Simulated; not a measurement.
# Zn4Sb3, r2SCAN: a self-consistent calculation at fixed positions

Program: an electronic-structure code (development build), plane waves with its own PAW datasets. The cell is a crystal's, with a point defect. It was generated, and needn't be a real material.

## Input

Lengths are in Å, energies in eV and positions fractional. Keys for the starting density, mixing and convergence are left out.

```yaml
crystal:
  lattice:
    - [6.382683, 0.008455, 0.100505]
    - [0.004901, 3.764572, 0.049893]
    - [0.113539, 0.097247, 7.245929]
  atoms:
    - { symbol: Zn, position: [0.474333, 0.752368, 0.177885] }
    - { symbol: Zn, position: [0.024835, 0.761066, 0.324761] }
    - { symbol: Zn, position: [0.545091, 0.268766, 0.762474] }
    - { symbol: Zn, position: [0.064437, 0.244663, 0.714548] }
    - { symbol: Sb, position: [0.326729, 0.304224, 0.398126] }
    - { symbol: Sb, position: [0.799119, 0.269561, 0.096598] }
    - { symbol: Sb, position: [0.693453, 0.657286, 0.528503] }
kpoints:
  mp_grid: { grid: [3, 5, 3], shift: [0.0, 0.5, 0.0] }
magnetization:
  spin_polarized: false
scf:
  occupations: { method: fermi_dirac }
  lower_state_search: "off"
hamiltonian:
  pseudopotentials: { kind: paw }
  xc: r2scan
basis:
  ecutwfc: 500
```

## Result

- Free energy: -32796.5119 eV per cell, -4685.2160 eV per atom (its zero depends on the PAW datasets)
- Energy extrapolated to zero smearing: -32796.4572 eV per cell
- Valence electrons: 93
- k-points at the start of the run: 23
- Spin: not polarised

Electrons near each atom are the smooth valence density's integral over a sphere (radii in Å: Zn 1.40, Sb 1.40). The spheres may overlap, only waves up to 11 Å⁻¹ are summed, and the values aren't ionic charges.

| Atom | Electrons |
|---|---|
| Zn 1 | 11.28 |
| Zn 2 | 11.28 |
| Zn 3 | 11.19 |
| Zn 4 | 10.90 |
| Sb 5 | 13.23 |
| Sb 6 | 12.99 |
| Sb 7 | 13.23 |

Long-wave Fourier components of the smooth valence density, as its integral over the cell times exp(-iG·r), in electrons:

| h k l | d, Å | Re | Im |
|---|---|---|---|
| 0 0 1 | 7.241 | -14.7 | -11.3 |
| 1 0 0 | 6.380 | -7.04 | 8.43 |
| 1 0 1 | 4.863 | -4.01 | 7.83 |
| 1 0 -1 | 4.714 | 3.19 | 7.90 |
| 0 1 0 | 3.764 | -10.5 | -11.4 |
| 0 0 2 | 3.621 | -12.6 | -5.64 |
| 0 1 1 | 3.376 | 27.7 | -7.20 |
| 0 1 -1 | 3.304 | -14.6 | -7.51 |
| 1 1 0 | 3.244 | 0.01 | -4.88 |
| 1 -1 0 | 3.239 | 9.31 | -2.51 |
| 1 0 2 | 3.192 | 15.5 | 14.6 |
| 2 0 0 | 3.190 | 9.90 | -3.97 |
| 1 0 -2 | 3.107 | -18.9 | 7.63 |
| 1 1 1 | 3.005 | 20.1 | -10.6 |

This state isn't known to be the ground state.
